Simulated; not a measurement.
# PrCl2, PBE: a self-consistent calculation at fixed positions

Program: an electronic-structure code (development build), plane waves with its own PAW datasets. The cell is a known structure type with other elements put in, then strained and with its atoms displaced. It was generated, and needn't be a real material.

## Input

Lengths are in Å, energies in eV and positions fractional. Keys for the starting density, mixing and convergence are left out.

```yaml
crystal:
  lattice:
    - [-0.21913, 3.456563, 3.459168]
    - [3.249103, -0.15477, 3.394808]
    - [3.22436, 3.367461, -0.130028]
  atoms:
    - { symbol: Pr, position: [0.965617, 0.018824, 0.01403] }
    - { symbol: Cl, position: [0.235808, 0.267922, 0.264095] }
    - { symbol: Cl, position: [0.724859, 0.818694, 0.724706] }
kpoints:
  mp_grid: { grid: [5, 5, 5], shift: [0.0, 0.5, 0.5] }
magnetization:
  spin_polarized: false
scf:
  occupations: { method: fermi_dirac }
  lower_state_search: "off"
hamiltonian:
  pseudopotentials: { kind: paw }
  xc: pbe
basis:
  ecutwfc: 420
```

## Result

- Free energy: -9098.7489 eV per cell, -3032.9163 eV per atom (its zero depends on the PAW datasets)
- Energy extrapolated to zero smearing: -9098.4548 eV per cell
- Valence electrons: 27
- k-points at the start of the run: 63
- Spin: not polarised

Electrons near each atom are the smooth valence density's integral over a sphere (radii in Å: Pr 1.40, Cl 1.28). The spheres may overlap, only waves up to 11 Å⁻¹ are summed, and the values aren't ionic charges.

| Atom | Electrons |
|---|---|
| Pr 1 | 10.45 |
| Cl 2 | 6.27 |
| Cl 3 | 6.29 |

Long-wave Fourier components of the smooth valence density, as its integral over the cell times exp(-iG·r), in electrons:

| h k l | d, Å | Re | Im |
|---|---|---|---|
| 1 0 0 | 4.119 | 7.48 | 1.68 |
| 0 1 0 | 4.012 | 9.25 | -1.33 |
| 0 0 1 | 3.973 | 6.52 | -0.74 |
| 1 1 1 | 3.776 | 7.36 | 0.08 |
| 1 1 0 | 3.487 | -1.51 | 1.95 |
| 1 0 1 | 3.482 | -1.49 | -0.46 |
| 0 1 1 | 3.336 | -1.45 | 0.56 |
| 1 -1 0 | 2.501 | 8.81 | 3.39 |
| 0 1 -1 | 2.491 | 9.00 | -1.63 |
| 1 0 -1 | 2.483 | 9.14 | 1.72 |
| 2 1 1 | 2.437 | 8.88 | 0.96 |
| 1 2 1 | 2.344 | 7.87 | -2.07 |
| 1 1 2 | 2.326 | 8.04 | -0.63 |
| 1 -1 1 | 2.137 | 2.02 | 0.31 |

This state isn't known to be the ground state.
